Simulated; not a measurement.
# Mo4Sc2, r2SCAN: a self-consistent calculation at fixed positions

Program: an electronic-structure code (development build), plane waves with its own PAW datasets. The cell is a known structure type with other elements put in, then strained and with its atoms displaced. It was generated, and needn't be a real material.

## Input

Lengths are in Å, energies in eV and positions fractional. Keys for the starting density, mixing and convergence are left out.

```yaml
crystal:
  lattice:
    - [-0.03041, 3.784574, 3.705107]
    - [3.86035, -0.035486, 3.710183]
    - [3.773378, 3.702677, 0.051486]
  atoms:
    - { symbol: Mo, position: [0.603338, 0.642054, 0.623859] }
    - { symbol: Mo, position: [0.105474, 0.647419, 0.630916] }
    - { symbol: Mo, position: [0.613593, 0.620481, 0.116019] }
    - { symbol: Mo, position: [0.603293, 0.131813, 0.663351] }
    - { symbol: Sc, position: [0.007699, 0.012615, 0.992223] }
    - { symbol: Sc, position: [0.272458, 0.245423, 0.234744] }
kpoints:
  mp_grid: { grid: [4, 4, 4], shift: [0.0, 0.5, 0.5] }
magnetization:
  spin_polarized: false
scf:
  occupations: { method: fermi_dirac }
  lower_state_search: "off"
hamiltonian:
  pseudopotentials: { kind: paw }
  xc: r2scan
basis:
  ecutwfc: 500
```

## Result

- Free energy: -24151.0385 eV per cell, -4025.1731 eV per atom (its zero depends on the PAW datasets)
- Energy extrapolated to zero smearing: -24150.9385 eV per cell
- Valence electrons: 78
- k-points at the start of the run: 32
- Spin: not polarised

Electrons near each atom are the smooth valence density's integral over a sphere (radii in Å: Mo 1.40, Sc 1.40). The spheres may overlap, only waves up to 11 Å⁻¹ are summed, and the values aren't ionic charges.

| Atom | Electrons |
|---|---|
| Mo 1 | 12.93 |
| Mo 2 | 12.89 |
| Mo 3 | 12.97 |
| Mo 4 | 12.91 |
| Sc 5 | 9.58 |
| Sc 6 | 9.61 |

Long-wave Fourier components of the smooth valence density, as its integral over the cell times exp(-iG·r), in electrons:

| h k l | d, Å | Re | Im |
|---|---|---|---|
| 0 1 0 | 4.385 | -4.91 | 7.07 |
| 1 0 0 | 4.378 | -9.23 | 4.46 |
| 1 1 1 | 4.334 | -6.81 | -6.35 |
| 0 0 1 | 4.254 | -3.07 | 9.03 |
| 0 1 1 | 3.830 | -0.74 | -1.39 |
| 1 0 1 | 3.760 | -1.67 | 0.37 |
| 1 1 0 | 3.681 | 0.49 | -0.11 |
| 1 -1 0 | 2.726 | 11.6 | -1.84 |
| 1 2 1 | 2.675 | 11.1 | 0.82 |
| 2 1 1 | 2.647 | 11.1 | -1.76 |
| 1 1 2 | 2.643 | 10.8 | -4.56 |
| 1 0 -1 | 2.634 | 10.5 | 0.32 |
| 0 1 -1 | 2.614 | 11.1 | -3.54 |
| 0 2 1 | 2.324 | 15.2 | 7.95 |

This state isn't known to be the ground state.
